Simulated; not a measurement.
# Os2RuLuB2, RPBE: a self-consistent calculation at fixed positions

Program: an electronic-structure code (development build), plane waves with its own PAW datasets. The cell is a crystal's, with a point defect. It was generated, and needn't be a real material.

## Input

Lengths are in Å, energies in eV and positions fractional. Keys for the starting density, mixing and convergence are left out.

```yaml
crystal:
  lattice:
    - [2.761896, 4.720256, 0.124711]
    - [-2.823267, 4.755689, 0.180169]
    - [-0.030753, 0.097607, 3.094732]
  atoms:
    - { symbol: Os, position: [0.518067, 0.507607, 0.48999], spin: 2, spin_axis: [-0.30689, 0.92185, 0.23665] }
    - { symbol: Ru, position: [0.508397, 0.028983, 0.436631], spin: 2, spin_axis: [-0.17289, -0.23237, -0.95714] }
    - { symbol: Os, position: [0.037143, 0.494063, 0.483316], spin: 2, spin_axis: [-0.35952, -0.8894, 0.28235] }
    - { symbol: Lu, position: [0.986565, 0.004085, 0.964293] }
    - { symbol: B, position: [0.351345, 0.306513, 0.027905] }
    - { symbol: B, position: [0.61184, 0.697483, 0.018661] }
kpoints:
  mp_grid: { grid: [4, 4, 6], shift: [0.0, 0.5, 0.0] }
magnetization:
  noncollinear: true
  spin_orbit: false
scf:
  occupations: { method: fermi_dirac }
hamiltonian:
  pseudopotentials: { kind: paw }
  xc: rpbe
basis:
  ecutwfc: 420
```

## Result

- Free energy: -43740.6501 eV per cell, -7290.1084 eV per atom (its zero depends on the PAW datasets)
- Energy extrapolated to zero smearing: -43740.5901 eV per cell
- Valence electrons: 79
- k-points at the start of the run: 96
- Spin: spinor wavefunctions, with every site's spin moment under 0.01 μB

Electrons near each atom are the smooth valence density's integral over a sphere (radii in Å: Os 1.40, Ru 1.40, Lu 1.40, B 1.15). The spheres may overlap, only waves up to 11 Å⁻¹ are summed, and the values aren't ionic charges.

| Atom | Electrons |
|---|---|
| Os 1 | 15.24 |
| Ru 2 | 15.77 |
| Os 3 | 15.02 |
| Lu 4 | 22.92 |
| B 5 | 3.65 |
| B 6 | 3.22 |

Long-wave Fourier components of the smooth valence density, as its integral over the cell times exp(-iG·r), in electrons:

| h k l | d, Å | Re | Im |
|---|---|---|---|
| 0 1 0 | 4.834 | 7.06 | -2.77 |
| 1 0 0 | 4.784 | 4.81 | 0.61 |
| 1 1 0 | 4.731 | 6.49 | 4.48 |
| 0 0 1 | 3.090 | -7.88 | -2.07 |
| 1 -1 0 | 2.792 | 9.73 | 2.67 |
| 1 2 0 | 2.760 | 10.4 | 4.96 |
| 2 1 0 | 2.732 | 11.3 | 6.13 |
| 1 1 1 | 2.665 | 22.8 | 6.02 |
| 0 1 1 | 2.663 | 22.2 | 2.68 |
| 1 0 1 | 2.614 | 21.4 | 8.38 |
| 1 0 -1 | 2.577 | 21.8 | -5.05 |
| 0 1 -1 | 2.547 | 22.4 | -0.78 |
| 1 1 -1 | 2.515 | 20.4 | -8.10 |
| 0 2 0 | 2.417 | 34.3 | -3.66 |

This state isn't known to be the ground state.
